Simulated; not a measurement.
# ScNi2In2, r2SCAN: a self-consistent calculation at fixed positions

Program: an electronic-structure code (development build), plane waves with its own PAW datasets. The cell is a known structure type with other elements put in, at an estimated volume. It was generated, and needn't be a real material.

## Input

Lengths are in Å, energies in eV and positions fractional. Keys for the starting density, mixing and convergence are left out.

```yaml
crystal:
  lattice:
    - [0.0, 4.047621, 0.0]
    - [4.047621, 0.0, 0.0]
    - [2.02381, 2.02381, -5.168333]
  atoms:
    - { symbol: Sc, position: [0.0, 0.0, 0.0] }
    - { symbol: Ni, position: [0.75, 0.25, 0.5] }
    - { symbol: Ni, position: [0.25, 0.75, 0.5] }
    - { symbol: In, position: [0.375, 0.375, 0.25] }
    - { symbol: In, position: [0.625, 0.625, 0.75] }
kpoints:
  mp_grid: { grid: [5, 5, 4], shift: [0.0, 0.0, 0.5] }
magnetization:
  spin_polarized: false
scf:
  occupations: { method: fermi_dirac, width: 0.0438 }
  lower_state_search: "off"
hamiltonian:
  pseudopotentials: { kind: paw }
  xc: r2scan
basis:
  ecutwfc: 500
```

## Result

- Free energy: -25054.9462 eV per cell, -5010.9892 eV per atom (its zero depends on the PAW datasets)
- Energy extrapolated to zero smearing: -25054.9354 eV per cell
- Valence electrons: 73
- k-points at the start of the run: 30
- Spin: not polarised

Electrons near each atom are the smooth valence density's integral over a sphere (radii in Å: Sc 1.40, Ni 1.38, In 1.40). The spheres may overlap, only waves up to 11 Å⁻¹ are summed, and the values aren't ionic charges.

| Atom | Electrons |
|---|---|
| Sc 1 | 9.29 |
| Ni 2 | 17.92 |
| Ni 3 | 17.92 |
| In 4 | 11.98 |
| In 5 | 11.98 |

Long-wave Fourier components of the smooth valence density, as its integral over the cell times exp(-iG·r), in electrons:

| h k l | d, Å | Re | Im |
|---|---|---|---|
| 0 0 1 | 5.168 | -23.8 | 0.00 |
| 0 1 1 | 3.769 | -5.35 | 0.00 |
| 0 1 0 | 3.769 | -5.35 | 0.00 |
| 1 0 0 | 3.769 | -5.35 | 0.00 |
| 1 0 1 | 3.769 | -5.35 | 0.00 |
| 1 1 1 | 2.862 | -6.26 | 0.00 |
| 1 -1 0 | 2.862 | -6.26 | 0.00 |
| 0 1 2 | 2.624 | 14.9 | 0.00 |
| 0 1 -1 | 2.624 | 14.9 | 0.00 |
| 1 0 2 | 2.624 | 14.9 | 0.00 |
| 1 0 -1 | 2.624 | 14.9 | 0.00 |
| 0 0 2 | 2.584 | 17.5 | 0.00 |
| 1 1 2 | 2.504 | 30.0 | 0.00 |
| 1 -1 1 | 2.504 | 30.0 | 0.00 |

This state isn't known to be the ground state.
